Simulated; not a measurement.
# NbRu, PBE0: a self-consistent calculation at fixed positions

Program: an electronic-structure code (development build), plane waves with its own PAW datasets. The cell is a known structure type with other elements put in, at an estimated volume. It was generated, and needn't be a real material.

## Input

Lengths are in Å, energies in eV and positions fractional. Keys for the starting density, mixing and convergence are left out.

```yaml
crystal:
  lattice:
    - [3.015797, 0.0, 0.0]
    - [0.0, 3.015797, 0.0]
    - [0.0, 0.0, 3.015797]
  atoms:
    - { symbol: Nb, position: [0.0, 0.0, 0.0] }
    - { symbol: Ru, position: [0.5, 0.5, 0.5] }
kpoints:
  mp_grid: { grid: [4, 4, 4], shift: [0, 0, 0] }
magnetization:
  spin_polarized: false
scf:
  occupations: { method: gaussian, width: 0.2491 }
hamiltonian:
  pseudopotentials: { kind: paw }
  xc: pbe0
basis:
  ecutwfc: 420
```

## Result

The hybrid ran on the mesh above. Its free energy and density were then corrected to a 6×6×6 mesh, by adding the change that a PBE run showed between the two meshes.

- Free energy: -10433.7645 eV per cell, -5216.8822 eV per atom (its zero depends on the PAW datasets)
- Valence electrons: 29
- k-points at the start of the run: 10
- Spin: not polarised

Electrons near each atom are the smooth valence density's integral over a sphere (radii in Å: Nb 1.40, Ru 1.40). The spheres may overlap, only waves up to 11 Å⁻¹ are summed, and the values aren't ionic charges.

| Atom | Electrons |
|---|---|
| Nb 1 | 11.91 |
| Ru 2 | 15.72 |

Long-wave Fourier components of the smooth valence density, as its integral over the cell times exp(-iG·r), in electrons:

| h k l | d, Å | Re | Im |
|---|---|---|---|
| 0 0 1 | 3.016 | -2.86 | 0.00 |
| 0 1 0 | 3.016 | -2.86 | 0.00 |
| 1 0 0 | 3.016 | -2.86 | 0.00 |
| 0 1 1 | 2.132 | 10.5 | 0.00 |
| 0 1 -1 | 2.132 | 10.5 | 0.00 |
| 1 0 1 | 2.132 | 10.5 | 0.00 |
| 1 0 -1 | 2.132 | 10.5 | 0.00 |
| 1 1 0 | 2.132 | 10.5 | 0.00 |
| 1 -1 0 | 2.132 | 10.5 | 0.00 |
| 1 1 1 | 1.741 | -1.70 | 0.00 |
| 1 1 -1 | 1.741 | -1.70 | 0.00 |
| 1 -1 1 | 1.741 | -1.70 | 0.00 |
| 1 -1 -1 | 1.741 | -1.70 | 0.00 |
| 0 0 2 | 1.508 | 4.93 | 0.00 |

This state isn't known to be the ground state.
